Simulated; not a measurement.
# Mn2Au, r2SCAN: a self-consistent calculation at fixed positions

Program: an electronic-structure code (development build), plane waves with its own PAW datasets. The cell is strained, with displaced atoms. It was generated, and needn't be a real material.

## Input

Lengths are in Å, energies in eV and positions fractional. Keys for the starting density, mixing and convergence are left out.

```yaml
crystal:
  lattice:
    - [-0.033866, 3.399011, -0.015887]
    - [3.181, -0.033866, 0.000686]
    - [1.572687, 1.702953, -4.396193]
  atoms:
    - { symbol: Mn, position: [0.331389, 0.323771, 0.380321] }
    - { symbol: Mn, position: [0.665446, 0.673913, 0.732508] }
    - { symbol: Au, position: [0.9736, 0.950363, 0.983565] }
kpoints:
  mp_grid: { grid: [6, 6, 4], shift: [0.0, 0.0, 0.5] }
magnetization:
  spin_polarized: false
scf:
  occupations: { method: fermi_dirac, width: 0.0161 }
  lower_state_search: "off"
hamiltonian:
  pseudopotentials: { kind: paw }
  xc: r2scan
basis:
  ecutwfc: 500
```

## Result

- Free energy: -20966.8968 eV per cell, -6988.9656 eV per atom (its zero depends on the PAW datasets)
- Energy extrapolated to zero smearing: -20966.8942 eV per cell
- Valence electrons: 49
- k-points at the start of the run: 72
- Spin: not polarised

Electrons near each atom are the smooth valence density's integral over a sphere (radii in Å: Mn 1.40, Au 1.40). The spheres may overlap, only waves up to 11 Å⁻¹ are summed, and the values aren't ionic charges.

| Atom | Electrons |
|---|---|
| Mn 1 | 14.20 |
| Mn 2 | 14.63 |
| Au 3 | 18.11 |

Long-wave Fourier components of the smooth valence density, as its integral over the cell times exp(-iG·r), in electrons:

| h k l | d, Å | Re | Im |
|---|---|---|---|
| 0 0 1 | 4.388 | 4.42 | 5.42 |
| 1 0 1 | 3.179 | 0.67 | 7.29 |
| 1 0 0 | 3.159 | 1.40 | 1.93 |
| 0 1 0 | 2.990 | 1.73 | 3.55 |
| 0 1 1 | 2.990 | -0.90 | 8.90 |
| 1 -1 0 | 2.346 | 26.1 | -1.26 |
| 1 1 1 | 2.299 | 23.2 | -0.83 |
| 1 0 2 | 2.228 | 20.2 | -7.51 |
| 1 0 -1 | 2.207 | 23.4 | 6.34 |
| 0 0 2 | 2.194 | 0.64 | 8.04 |
| 0 1 -1 | 2.154 | 22.7 | 7.30 |
| 0 1 2 | 2.153 | 18.8 | -6.25 |
| 1 -1 1 | 2.075 | 0.31 | 2.30 |
| 1 -1 -1 | 2.063 | 1.38 | -3.98 |

This state isn't known to be the ground state.
